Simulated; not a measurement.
# Er4As4Te4, PBE: a self-consistent calculation at fixed positions

Program: an electronic-structure code (development build), plane waves with its own PAW datasets. The cell is strained, with displaced atoms. It was generated, and needn't be a real material.

## Input

Lengths are in Å, energies in eV and positions fractional. Keys for the starting density, mixing and convergence are left out.

```yaml
crystal:
  lattice:
    - [7.193108, 0.023312, 0.159109]
    - [0.012545, 4.082769, -0.099219]
    - [0.208402, -0.241503, 9.608992]
  atoms:
    - { symbol: Er, position: [0.210854, 0.242703, 0.330586] }
    - { symbol: Er, position: [0.262689, 0.76747, 0.854957] }
    - { symbol: Er, position: [0.71869, 0.251415, 0.150848] }
    - { symbol: Er, position: [0.755418, 0.755503, 0.643986] }
    - { symbol: As, position: [0.088864, 0.256549, 0.033173] }
    - { symbol: As, position: [0.415082, 0.767278, 0.535192] }
    - { symbol: As, position: [0.608625, 0.192411, 0.473305] }
    - { symbol: As, position: [0.899451, 0.737316, 0.958653] }
    - { symbol: Te, position: [0.10682, 0.225167, 0.645891] }
    - { symbol: Te, position: [0.393053, 0.748227, 0.154696] }
    - { symbol: Te, position: [0.591489, 0.231121, 0.84595] }
    - { symbol: Te, position: [0.927278, 0.746374, 0.358776] }
kpoints:
  mp_grid: { grid: [3, 5, 2], shift: [0.5, 0.5, 0.5] }
magnetization:
  spin_polarized: false
scf:
  occupations: { method: fermi_dirac }
  lower_state_search: "off"
hamiltonian:
  pseudopotentials: { kind: paw }
  xc: pbe
basis:
  ecutwfc: 420
```

## Result

- Free energy: -95699.3305 eV per cell, -7974.9442 eV per atom (its zero depends on the PAW datasets)
- Energy extrapolated to zero smearing: -95698.2594 eV per cell
- Valence electrons: 212
- k-points at the start of the run: 15
- Spin: not polarised

Electrons near each atom are the smooth valence density's integral over a sphere (radii in Å: Er 1.40, As 1.40, Te 1.40). The spheres may overlap, only waves up to 11 Å⁻¹ are summed, and the values aren't ionic charges.

| Atom | Electrons |
|---|---|
| Er 1 | 20.13 |
| Er 2 | 20.09 |
| Er 3 | 20.02 |
| Er 4 | 20.16 |
| As 5 | 14.14 |
| As 6 | 14.16 |
| As 7 | 14.19 |
| As 8 | 14.09 |
| Te 9 | 14.17 |
| Te 10 | 14.28 |
| Te 11 | 14.23 |
| Te 12 | 14.26 |

Long-wave Fourier components of the smooth valence density, as its integral over the cell times exp(-iG·r), in electrons:

| h k l | d, Å | Re | Im |
|---|---|---|---|
| 0 0 1 | 9.593 | 0.07 | -0.58 |
| 1 0 0 | 7.188 | 1.15 | -0.94 |
| 1 0 1 | 5.878 | 6.84 | -7.55 |
| 1 0 -1 | 5.635 | 13.4 | -0.04 |
| 0 0 2 | 4.797 | 6.31 | -1.74 |
| 0 1 0 | 4.079 | 10.0 | 0.82 |
| 1 0 2 | 4.074 | 28.3 | 14.5 |
| 1 0 -2 | 3.911 | -26.0 | -0.78 |
| 0 1 -1 | 3.823 | 21.1 | -6.47 |
| 0 1 1 | 3.688 | -33.7 | 0.73 |
| 2 0 0 | 3.594 | -29.2 | -12.1 |
| 1 1 0 | 3.560 | -4.04 | -2.40 |
| 1 -1 0 | 3.535 | -5.91 | 0.74 |
| 2 0 1 | 3.415 | 5.41 | 2.40 |

This state isn't known to be the ground state.
